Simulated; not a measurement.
# Cl4Bi2Ag2S2, PBE0: a self-consistent calculation at fixed positions

Program: an electronic-structure code (development build), plane waves with its own PAW datasets. The cell matches entry 1509234 of the Crystallography Open Database, at 1.036 times its volume per atom.

## Input

Lengths are in Å, energies in eV and positions fractional. Keys for the starting density, mixing and convergence are left out.

```yaml
crystal:
  lattice:
    - [4.01822, 0.0, 0.0]
    - [2.00911, -6.937527, 0.0]
    - [0.0, 0.0, -8.928929]
  atoms:
    - { symbol: Cl, position: [0.34378, 0.31244, 0.43785] }
    - { symbol: Cl, position: [0.65622, 0.68756, 0.93785] }
    - { symbol: Cl, position: [0.65622, 0.68756, 0.56215] }
    - { symbol: Cl, position: [0.34378, 0.31244, 0.06215] }
    - { symbol: Bi, position: [0.29152, 0.41696, 0.75] }
    - { symbol: Bi, position: [0.70848, 0.58304, 0.25] }
    - { symbol: Ag, position: [0.0, 0.0, 0.5] }
    - { symbol: Ag, position: [0.0, 0.0, 0.0] }
    - { symbol: S, position: [0.91903, 0.16194, 0.75] }
    - { symbol: S, position: [0.08097, 0.83806, 0.25] }
kpoints:
  mp_grid: { grid: [3, 2, 1], shift: [0, 0, 0] }
magnetization:
  spin_polarized: false
scf:
  occupations: { method: fermi_dirac, width: 0.0419 }
hamiltonian:
  pseudopotentials: { kind: paw }
  xc: pbe0
basis:
  ecutwfc: 420
```

## Result

The hybrid ran on the mesh above. Its free energy and density were then corrected to a 5×3×2 mesh, by adding the change that a PBE run showed between the two meshes.

- Free energy: -46114.0670 eV per cell, -4611.4067 eV per atom (its zero depends on the PAW datasets)
- Valence electrons: 108
- k-points at the start of the run: 4
- Spin: not polarised

Electrons near each atom are the smooth valence density's integral over a sphere (radii in Å: Cl 1.28, Bi 1.40, Ag 1.40, S 1.32). The spheres may overlap, only waves up to 11 Å⁻¹ are summed, and the values aren't ionic charges.

| Atom | Electrons |
|---|---|
| Cl 1 | 6.19 |
| Cl 2 | 6.19 |
| Cl 3 | 6.19 |
| Cl 4 | 6.19 |
| Bi 5 | 12.48 |
| Bi 6 | 12.48 |
| Ag 7 | 17.95 |
| Ag 8 | 17.95 |
| S 9 | 5.35 |
| S 10 | 5.35 |

Long-wave Fourier components of the smooth valence density, as its integral over the cell times exp(-iG·r), in electrons:

| h k l | d, Å | Re | Im |
|---|---|---|---|
| 0 1 0 | 6.938 | 8.58 | 0.00 |
| 0 1 1 | 5.478 | 11.7 | 0.00 |
| 0 1 -1 | 5.478 | -11.7 | 0.00 |
| 0 0 2 | 4.465 | 16.4 | 0.00 |
| 1 0 0 | 3.860 | 20.4 | 0.00 |
| 1 1 0 | 3.860 | 20.4 | 0.00 |
| 0 1 2 | 3.754 | 36.7 | 0.00 |
| 0 1 -2 | 3.754 | 36.7 | 0.00 |
| 1 0 1 | 3.543 | 8.77 | 0.00 |
| 1 0 -1 | 3.543 | -8.77 | 0.00 |
| 1 1 1 | 3.543 | -8.77 | 0.00 |
| 1 1 -1 | 3.543 | 8.77 | 0.00 |
| 0 2 0 | 3.469 | 21.9 | 0.00 |
| 0 2 1 | 3.233 | -5.09 | 0.00 |

This state isn't known to be the ground state.
